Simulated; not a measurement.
# Tm2B2Al, PBE: a self-consistent calculation at fixed positions

Program: an electronic-structure code (development build), plane waves with its own PAW datasets. The cell is a known structure type with other elements put in, then strained and with its atoms displaced. It was generated, and needn't be a real material.

## Input

Lengths are in Å, energies in eV and positions fractional. Keys for the starting density, mixing and convergence are left out.

```yaml
crystal:
  lattice:
    - [-0.012572, 0.030279, 3.730227]
    - [4.004264, -2.694148, 1.829973]
    - [3.950708, 2.596703, -1.856651]
  atoms:
    - { symbol: Tm, position: [0.458566, 0.730088, 0.702492] }
    - { symbol: Tm, position: [0.497986, 0.326023, 0.274948] }
    - { symbol: B, position: [0.80355, 0.683495, 0.316066] }
    - { symbol: B, position: [0.228291, 0.302571, 0.723225] }
    - { symbol: Al, position: [0.983966, 0.009931, 0.989759] }
kpoints:
  mp_grid: { grid: [6, 4, 4], shift: [0.0, 0.0, 0.5] }
magnetization:
  spin_polarized: false
scf:
  occupations: { method: fermi_dirac }
  lower_state_search: "off"
hamiltonian:
  pseudopotentials: { kind: paw }
  xc: pbe
basis:
  ecutwfc: 420
```

## Result

- Free energy: -26672.0713 eV per cell, -5334.4143 eV per atom (its zero depends on the PAW datasets)
- Energy extrapolated to zero smearing: -26671.7318 eV per cell
- Valence electrons: 55
- k-points at the start of the run: 48
- Spin: not polarised

Electrons near each atom are the smooth valence density's integral over a sphere (radii in Å: Tm 1.40, B 1.15, Al 1.40). The spheres may overlap, only waves up to 11 Å⁻¹ are summed, and the values aren't ionic charges.

| Atom | Electrons |
|---|---|
| Tm 1 | 21.03 |
| Tm 2 | 21.05 |
| B 3 | 2.60 |
| B 4 | 2.63 |
| Al 5 | 2.27 |

Long-wave Fourier components of the smooth valence density, as its integral over the cell times exp(-iG·r), in electrons:

| h k l | d, Å | Re | Im |
|---|---|---|---|
| 0 1 0 | 4.473 | -11.2 | 1.81 |
| 0 0 1 | 4.372 | -8.21 | -0.34 |
| 0 1 1 | 3.977 | -26.0 | 3.00 |
| 1 0 -1 | 3.385 | 0.93 | 0.17 |
| 1 1 0 | 3.369 | 11.4 | -0.31 |
| 1 0 0 | 3.077 | -30.2 | -4.33 |
| 1 1 -1 | 3.031 | -29.1 | 3.51 |
| 0 1 -1 | 2.660 | 26.7 | -7.54 |
| 1 -1 -1 | 2.457 | 25.3 | 6.05 |
| 1 2 0 | 2.421 | 20.9 | -4.36 |
| 1 1 1 | 2.411 | 21.9 | 0.64 |
| 1 0 -2 | 2.400 | 26.3 | -0.05 |
| 0 2 1 | 2.396 | 18.6 | -5.55 |
| 0 1 2 | 2.350 | 18.1 | -0.57 |

This state isn't known to be the ground state.
